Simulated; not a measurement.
# Mn3O8Cd2, PBE: a self-consistent calculation at fixed positions

Program: an electronic-structure code (development build), plane waves with its own PAW datasets. The cell matches entry 1528776 of the Crystallography Open Database, at 0.995 times its volume per atom.

## Input

Lengths are in Å, energies in eV and positions fractional. Keys for the starting density, mixing and convergence are left out.

```yaml
crystal:
  lattice:
    - [0.0, 5.798157, 0.0]
    - [5.393843, -2.899078, 0.0]
    - [1.644358, 0.0, -4.640941]
  atoms:
    - { symbol: Mn, position: [0.261, 0.0, 0.0] }
    - { symbol: Mn, position: [0.739, 0.0, 0.0] }
    - { symbol: O, position: [0.082, 0.164, 0.101] }
    - { symbol: O, position: [0.918, 0.836, 0.899] }
    - { symbol: Mn, position: [0.0, 0.0, 0.5] }
    - { symbol: O, position: [0.324, 0.182, 0.61] }
    - { symbol: O, position: [0.142, 0.818, 0.39] }
    - { symbol: O, position: [0.676, 0.818, 0.39] }
    - { symbol: O, position: [0.858, 0.182, 0.61] }
    - { symbol: Cd, position: [0.7202, 0.4404, 0.343] }
    - { symbol: Cd, position: [0.2798, 0.5596, 0.657] }
    - { symbol: O, position: [0.601, 0.202, 0.066] }
    - { symbol: O, position: [0.399, 0.798, 0.934] }
kpoints:
  mp_grid: { grid: [4, 4, 4], shift: [0.0, 0.0, 0.5] }
magnetization:
  spin_polarized: false
scf:
  occupations: { method: fermi_dirac }
  lower_state_search: "off"
hamiltonian:
  pseudopotentials: { kind: paw }
  xc: pbe
basis:
  ecutwfc: 420
```

## Result

- Free energy: -32740.9588 eV per cell, -2518.5353 eV per atom (its zero depends on the PAW datasets)
- Energy extrapolated to zero smearing: -32740.6841 eV per cell
- Valence electrons: 133
- k-points at the start of the run: 20
- Spin: not polarised

Electrons near each atom are the smooth valence density's integral over a sphere (radii in Å: Mn 1.40, O 0.95, Cd 1.40). The spheres may overlap, only waves up to 11 Å⁻¹ are summed, and the values aren't ionic charges.

| Atom | Electrons |
|---|---|
| Mn 1 | 16.34 |
| Mn 2 | 16.34 |
| O 3 | 5.75 |
| O 4 | 5.75 |
| Mn 5 | 16.45 |
| O 6 | 5.72 |
| O 7 | 5.72 |
| O 8 | 5.72 |
| O 9 | 5.72 |
| Cd 10 | 18.69 |
| Cd 11 | 18.69 |
| O 12 | 5.69 |
| O 13 | 5.69 |

Long-wave Fourier components of the smooth valence density, as its integral over the cell times exp(-iG·r), in electrons:

| h k l | d, Å | Re | Im |
|---|---|---|---|
| 0 1 0 | 5.084 | 24.7 | 0.00 |
| 1 -1 0 | 5.037 | 7.30 | 0.00 |
| 1 0 0 | 5.037 | 7.30 | 0.00 |
| 0 0 1 | 4.641 | -3.90 | 0.00 |
| 0 1 1 | 4.196 | 21.9 | 0.00 |
| 1 -1 -1 | 3.735 | 13.4 | 0.00 |
| 1 0 1 | 3.735 | 13.4 | 0.00 |
| 1 0 -1 | 3.162 | -33.7 | 0.00 |
| 1 -1 1 | 3.162 | -33.7 | 0.00 |
| 0 1 -1 | 2.969 | 30.0 | 0.00 |
| 1 -2 0 | 2.926 | 25.5 | 0.00 |
| 1 1 0 | 2.926 | 25.5 | 0.00 |
| 2 -1 0 | 2.899 | 16.9 | 0.00 |
| 1 -2 -1 | 2.878 | -35.2 | 0.00 |

This state isn't known to be the ground state.
